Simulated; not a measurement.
# SrGa2As2, PBE: a self-consistent calculation at fixed positions

Program: an electronic-structure code (development build), plane waves with its own PAW datasets. The cell is a known structure type with other elements put in, at an estimated volume. It was generated, and needn't be a real material.

## Input

Lengths are in Å, energies in eV and positions fractional. Keys for the starting density, mixing and convergence are left out.

```yaml
crystal:
  lattice:
    - [2.034178, 3.523299, 0.0]
    - [-2.034178, 3.523299, 0.0]
    - [0.0, -2.348866, 8.621229]
  atoms:
    - { symbol: Sr, position: [0.0, 0.0, 0.0] }
    - { symbol: Ga, position: [0.2086, 0.2086, 0.6258] }
    - { symbol: Ga, position: [0.7914, 0.7914, 0.3742] }
    - { symbol: As, position: [0.40736, 0.40736, 0.22208] }
    - { symbol: As, position: [0.59264, 0.59264, 0.77792] }
kpoints:
  mp_grid: { grid: [5, 5, 2], shift: [0.0, 0.0, 0.0] }
magnetization:
  spin_polarized: false
scf:
  occupations: { method: methfessel_paxton, width: 0.1058 }
  lower_state_search: "off"
hamiltonian:
  pseudopotentials: { kind: paw }
  xc: pbe
basis:
  ecutwfc: 420
```

## Result

- Free energy: -20824.4307 eV per cell, -4164.8861 eV per atom (its zero depends on the PAW datasets)
- Energy extrapolated to zero smearing: -20824.4294 eV per cell
- Valence electrons: 66
- k-points at the start of the run: 18
- Spin: not polarised

Electrons near each atom are the smooth valence density's integral over a sphere (radii in Å: Sr 1.40, Ga 1.40, As 1.40). The spheres may overlap, only waves up to 11 Å⁻¹ are summed, and the values aren't ionic charges.

| Atom | Electrons |
|---|---|
| Sr 1 | 8.12 |
| Ga 2 | 11.76 |
| Ga 3 | 11.76 |
| As 4 | 14.07 |
| As 5 | 14.07 |

Long-wave Fourier components of the smooth valence density, as the integral over the cell of the density times exp(-iG·r), in electrons:

| h k l | d, Å | Re | Im |
|---|---|---|---|
| 0 0 1 | 8.621 | -3.49 | 0.00 |
| 0 0 2 | 4.311 | -16.5 | 0.00 |
| 0 1 0 | 3.491 | -8.03 | 0.00 |
| 1 0 0 | 3.491 | -8.03 | 0.00 |
| 1 1 -1 | 3.491 | -8.02 | 0.00 |
| 0 1 -1 | 3.399 | -2.79 | 0.00 |
| 1 0 -1 | 3.399 | -2.79 | 0.00 |
| 1 1 0 | 3.399 | -2.78 | 0.00 |
| 0 1 1 | 3.094 | -0.08 | 0.00 |
| 1 0 1 | 3.094 | -0.08 | 0.00 |
| 1 1 -2 | 3.094 | -0.07 | 0.00 |
| 0 1 -2 | 2.912 | 40.8 | 0.00 |
| 1 0 -2 | 2.912 | 40.8 | 0.00 |
| 1 1 1 | 2.912 | 40.8 | 0.00 |

This state isn't known to be the ground state.
